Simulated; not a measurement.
# La2Fe2As2O2, r2SCAN: a self-consistent calculation at fixed positions

Program: an electronic-structure code (development build), plane waves with its own PAW datasets. The cell is disordered. It was generated, and needn't be a real material.

## Input

Lengths are in Å, energies in eV and positions fractional. Keys for the starting density, mixing and convergence are left out.

```yaml
crystal:
  lattice:
    - [5.032065, -0.110203, -0.705474]
    - [-0.023113, 5.887962, -0.510933]
    - [0.328237, -1.342236, 5.458382]
  atoms:
    - { symbol: La, position: [0.801302, 0.178628, 0.519564] }
    - { symbol: La, position: [0.586904, 0.710876, 0.955195] }
    - { symbol: Fe, position: [0.108609, 0.73863, 0.266528] }
    - { symbol: Fe, position: [0.270142, 0.15901, 0.184315] }
    - { symbol: As, position: [0.50832, 0.560537, 0.399998] }
    - { symbol: As, position: [0.075673, 0.862339, 0.770493] }
    - { symbol: O, position: [0.469381, 0.101572, 0.834338] }
    - { symbol: O, position: [0.205731, 0.306293, 0.871444] }
kpoints:
  mp_grid: { grid: [4, 3, 4], shift: [0.0, 0.5, 0.5] }
magnetization:
  spin_polarized: false
scf:
  occupations: { method: cold, width: 0.1557 }
  lower_state_search: "off"
hamiltonian:
  pseudopotentials: { kind: paw }
  xc: r2scan
basis:
  ecutwfc: 500
```

## Result

- Free energy: -32361.7572 eV per cell, -4045.2197 eV per atom (its zero depends on the PAW datasets)
- Energy extrapolated to zero smearing: -32361.7655 eV per cell
- Valence electrons: 96
- k-points at the start of the run: 24
- Spin: not polarised

Electrons near each atom are the smooth valence density's integral over a sphere (radii in Å: La 1.40, Fe 1.40, As 1.40, O 0.95). The spheres may overlap, only waves up to 11 Å⁻¹ are summed, and the values aren't ionic charges.

| Atom | Electrons |
|---|---|
| La 1 | 8.19 |
| La 2 | 8.29 |
| Fe 3 | 15.33 |
| Fe 4 | 15.46 |
| As 5 | 14.17 |
| As 6 | 14.02 |
| O 7 | 5.49 |
| O 8 | 5.44 |

Long-wave Fourier components of the smooth valence density, as its integral over the cell times exp(-iG·r), in electrons:

| h k l | d, Å | Re | Im |
|---|---|---|---|
| 0 1 0 | 5.592 | 7.10 | 9.31 |
| 0 0 1 | 5.314 | 1.63 | -10.2 |
| 1 0 0 | 5.066 | -0.13 | -23.5 |
| 0 1 -1 | 4.682 | 8.22 | -12.3 |
| 1 -1 0 | 3.829 | 15.3 | -17.9 |
| 1 0 -1 | 3.823 | 12.5 | -15.8 |
| 1 1 0 | 3.684 | 11.1 | 2.51 |
| 1 0 1 | 3.528 | -9.56 | -7.05 |
| 1 1 -1 | 3.506 | -21.3 | -3.10 |
| 1 -1 1 | 3.374 | 0.02 | -9.45 |
| 0 1 1 | 3.349 | 11.1 | 6.27 |
| 1 -1 -1 | 2.894 | 6.75 | -2.43 |
| 0 2 -1 | 2.889 | 12.8 | -3.14 |
| 0 2 0 | 2.796 | -17.2 | -14.3 |

This state isn't known to be the ground state.
